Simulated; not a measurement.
# Mo, r2SCAN: a self-consistent calculation at fixed positions

Program: an electronic-structure code (development build), plane waves with its own PAW datasets. The system is an isolated atom, molecule or cluster in a periodic box.

## Input

Lengths are in Å, energies in eV and positions fractional. Keys for the starting density, mixing and convergence are left out.

```yaml
crystal:
  lattice:
    - [7.795741, 0.0, 0.0]
    - [0.0, 7.795741, 0.0]
    - [0.0, 0.0, 7.795741]
  atoms:
    - { symbol: Mo, position: [0.5, 0.5, 0.5], spin: 6.0 }
kpoints:
  mp_grid: { grid: [1, 1, 1], shift: [0.0, 0.0, 0.0] }
magnetization:
  spin_polarized: true
scf:
  occupations: { method: fermi_dirac }
hamiltonian:
  pseudopotentials: { kind: paw }
  xc: r2scan
basis:
  ecutwfc: 500
```

## Result

- Free energy: -4962.0350 eV per cell, -4962.0350 eV per atom (its zero depends on the PAW datasets)
- Energy extrapolated to zero smearing: -4962.0350 eV per cell
- Valence electrons: 14
- k-points at the start of the run: 1
- Spin: collinear
- Total spin moment of the cell: about 6.0 μB

Electrons near each atom are the smooth valence density's integral over a sphere (radii in Å: Mo 1.40). The spheres may overlap, only waves up to 11 Å⁻¹ are summed, and the values aren't ionic charges. The spin moments are the program's own, from other spheres that don't overlap.

| Atom | Electrons | Spin moment, μB |
|---|---|---|
| Mo 1 | 12.24 | 5.96 |

Long-wave Fourier components of the smooth valence density, as its integral over the cell times exp(-iG·r), in electrons:

| h k l | d, Å | Re | Im |
|---|---|---|---|
| 0 0 1 | 7.796 | -12.6 | 0.00 |
| 0 1 0 | 7.796 | -12.6 | 0.00 |
| 1 0 0 | 7.796 | -12.6 | 0.00 |
| 0 1 1 | 5.512 | 11.5 | 0.00 |
| 0 1 -1 | 5.512 | 11.5 | 0.00 |
| 1 0 1 | 5.512 | 11.5 | 0.00 |
| 1 0 -1 | 5.512 | 11.5 | 0.00 |
| 1 1 0 | 5.512 | 11.5 | 0.00 |
| 1 -1 0 | 5.512 | 11.5 | 0.00 |
| 1 1 1 | 4.501 | -10.5 | 0.00 |
| 1 1 -1 | 4.501 | -10.5 | 0.00 |
| 1 -1 1 | 4.501 | -10.5 | 0.00 |
| 1 -1 -1 | 4.501 | -10.5 | 0.00 |
| 0 0 2 | 3.898 | 9.67 | 0.00 |

This state isn't known to be the ground state.
